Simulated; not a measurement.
# Na2Zn2H8, PBE: a self-consistent calculation at fixed positions

Program: an electronic-structure code (development build), plane waves with its own PAW datasets. The cell is a known structure type with other elements put in, then strained and with its atoms displaced. It was generated, and needn't be a real material.

## Input

Lengths are in Å, energies in eV and positions fractional. Keys for the starting density, mixing and convergence are left out.

```yaml
crystal:
  lattice:
    - [0.000474, 4.804434, -0.000403]
    - [4.805022, 0.000474, -0.004018]
    - [2.407141, 2.402895, -5.261973]
  atoms:
    - { symbol: Na, position: [0.363422, 0.128641, 0.752427] }
    - { symbol: Na, position: [0.640129, 0.883251, 0.239352] }
    - { symbol: Zn, position: [0.874263, 0.656411, 0.723337] }
    - { symbol: Zn, position: [0.112899, 0.359098, 0.250726] }
    - { symbol: H, position: [0.634273, 0.31735, 0.926587] }
    - { symbol: H, position: [0.799861, 0.480047, 0.395616] }
    - { symbol: H, position: [0.963762, 0.812983, 0.92748] }
    - { symbol: H, position: [0.271991, 0.136899, 0.396395] }
    - { symbol: H, position: [0.339417, 0.688624, 0.123733] }
    - { symbol: H, position: [0.175942, 0.53978, 0.590687] }
    - { symbol: H, position: [0.068343, 0.219906, 0.064649] }
    - { symbol: H, position: [0.671476, 0.826493, 0.602904] }
kpoints:
  mp_grid: { grid: [4, 4, 4], shift: [0.0, 0.0, 0.0] }
magnetization:
  spin_polarized: false
scf:
  occupations: { method: fermi_dirac }
  lower_state_search: "off"
hamiltonian:
  pseudopotentials: { kind: paw }
  xc: pbe
basis:
  ecutwfc: 420
```

## Result

- Free energy: -9733.9895 eV per cell, -811.1658 eV per atom (its zero depends on the PAW datasets)
- Energy extrapolated to zero smearing: -9733.9327 eV per cell
- Valence electrons: 50
- k-points at the start of the run: 36
- Spin: not polarised

Electrons near each atom are the smooth valence density's integral over a sphere (radii in Å: Na 1.40, Zn 1.40, H 0.66). The spheres may overlap, only waves up to 11 Å⁻¹ are summed, and the values aren't ionic charges.

| Atom | Electrons |
|---|---|
| Na 1 | 8.32 |
| Na 2 | 8.36 |
| Zn 3 | 11.59 |
| Zn 4 | 11.69 |
| H 5 | 0.61 |
| H 6 | 0.64 |
| H 7 | 0.60 |
| H 8 | 0.67 |
| H 9 | 0.63 |
| H 10 | 0.65 |
| H 11 | 0.65 |
| H 12 | 0.69 |

Long-wave Fourier components of the smooth valence density, as its integral over the cell times exp(-iG·r), in electrons:

| h k l | d, Å | Re | Im |
|---|---|---|---|
| 0 0 1 | 5.260 | -0.94 | -0.39 |
| 0 1 1 | 4.373 | -4.20 | -0.87 |
| 1 0 1 | 4.370 | -4.01 | -1.66 |
| 1 0 0 | 4.370 | 5.53 | 0.41 |
| 0 1 0 | 4.368 | -1.88 | 0.37 |
| 1 1 1 | 3.398 | -0.36 | 0.09 |
| 1 -1 0 | 3.397 | 3.26 | 0.11 |
| 1 1 2 | 2.856 | 29.3 | 2.85 |
| 1 -1 -1 | 2.855 | -28.8 | -0.30 |
| 1 1 0 | 2.852 | -29.2 | 0.44 |
| 1 -1 1 | 2.852 | 28.7 | 3.31 |
| 0 1 2 | 2.835 | 4.42 | 1.09 |
| 1 0 2 | 2.833 | -1.02 | -1.28 |
| 1 0 -1 | 2.832 | 1.03 | -0.07 |

This state isn't known to be the ground state.
